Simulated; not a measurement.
# Na2Yb2Se8Lu2Rb2, a composed functional: a self-consistent calculation at fixed positions

Program: an electronic-structure code (development build), plane waves with its own PAW datasets. The cell is a stack of two films. It was generated, and needn't be a real material.

## Input

Lengths are in Å, energies in eV and positions fractional. Keys for the starting density, mixing and convergence are left out.

```yaml
crystal:
  lattice:
    - [4.005119, 0.004946, -0.008263]
    - [2.006843, 3.398153, 0.099124]
    - [-0.061348, 0.885178, 29.749377]
  atoms:
    - { symbol: Na, position: [0.698371, 0.218568, 0.193995] }
    - { symbol: Na, position: [0.359369, 0.885218, 0.413599] }
    - { symbol: Yb, position: [0.374685, 0.8892, 0.079253] }
    - { symbol: Yb, position: [0.047219, 0.537675, 0.307598] }
    - { symbol: Se, position: [0.014702, 0.558331, 0.133122] }
    - { symbol: Se, position: [0.689971, 0.2125, 0.354158] }
    - { symbol: Se, position: [0.685405, 0.236189, 0.029829] }
    - { symbol: Se, position: [0.368478, 0.874939, 0.254417] }
    - { symbol: Se, position: [0.35001, 0.378088, 0.604073] }
    - { symbol: Se, position: [0.669695, 0.711143, 0.86943] }
    - { symbol: Se, position: [0.666744, 0.710265, 0.503773] }
    - { symbol: Se, position: [0.983236, 0.069935, 0.76648] }
    - { symbol: Lu, position: [0.998753, 0.059012, 0.553614] }
    - { symbol: Lu, position: [0.357801, 0.364137, 0.818058] }
    - { symbol: Rb, position: [0.684734, 0.700909, 0.684907] }
    - { symbol: Rb, position: [0.97424, 0.075477, 0.950431] }
kpoints:
  mp_grid: { grid: [5, 5, 1], shift: [0.5, 0.5, 0.0] }
magnetization:
  spin_polarized: false
scf:
  occupations: { method: gaussian, width: 0.0404 }
  lower_state_search: "off"
hamiltonian:
  pseudopotentials: { kind: paw }
  xc: { exchange: { slater: 0.59, rpw86: 0.41 }, correlation: lda }
basis:
  ecutwfc: 420
```

## Result

- Free energy: -109802.9079 eV per cell, -6862.6817 eV per atom (its zero depends on the PAW datasets)
- Energy extrapolated to zero smearing: -109802.9021 eV per cell
- Valence electrons: 262
- k-points at the start of the run: 13
- Spin: not polarised

Electrons near each atom are the smooth valence density's integral over a sphere (radii in Å: Na 1.40, Yb 1.40, Se 1.40, Lu 1.40, Rb 1.40). The spheres may overlap, only waves up to 11 Å⁻¹ are summed, and the values aren't ionic charges.

| Atom | Electrons |
|---|---|
| Na 1 | 8.32 |
| Na 2 | 8.28 |
| Yb 3 | 22.15 |
| Yb 4 | 22.21 |
| Se 5 | 15.14 |
| Se 6 | 15.27 |
| Se 7 | 15.28 |
| Se 8 | 15.16 |
| Se 9 | 15.23 |
| Se 10 | 15.22 |
| Se 11 | 15.20 |
| Se 12 | 15.21 |
| Lu 13 | 22.99 |
| Lu 14 | 22.95 |
| Rb 15 | 7.49 |
| Rb 16 | 7.59 |

Long-wave Fourier components of the smooth valence density, as its integral over the cell times exp(-iG·r), in electrons:

| h k l | d, Å | Re | Im |
|---|---|---|---|
| 0 0 1 | 29.709 | -0.15 | -10.8 |
| 0 0 2 | 14.854 | -6.71 | -2.50 |
| 0 0 3 | 9.903 | -18.1 | 3.28 |
| 0 0 4 | 7.427 | -6.77 | -91.0 |
| 0 0 5 | 5.942 | -7.32 | 5.64 |
| 0 0 6 | 4.951 | 1.14 | -3.91 |
| 0 0 7 | 4.244 | -0.24 | 10.2 |
| 0 0 8 | 3.714 | -15.0 | -2.31 |
| 1 1 0 | 3.453 | 7.05 | -7.93 |
| 1 0 0 | 3.445 | -4.71 | -0.79 |
| 1 1 1 | 3.440 | -13.5 | 11.6 |
| 1 0 -1 | 3.435 | -15.0 | 2.10 |
| 1 1 -1 | 3.419 | 6.36 | -10.9 |
| 1 0 1 | 3.408 | -16.3 | -4.61 |

This state isn't known to be the ground state.
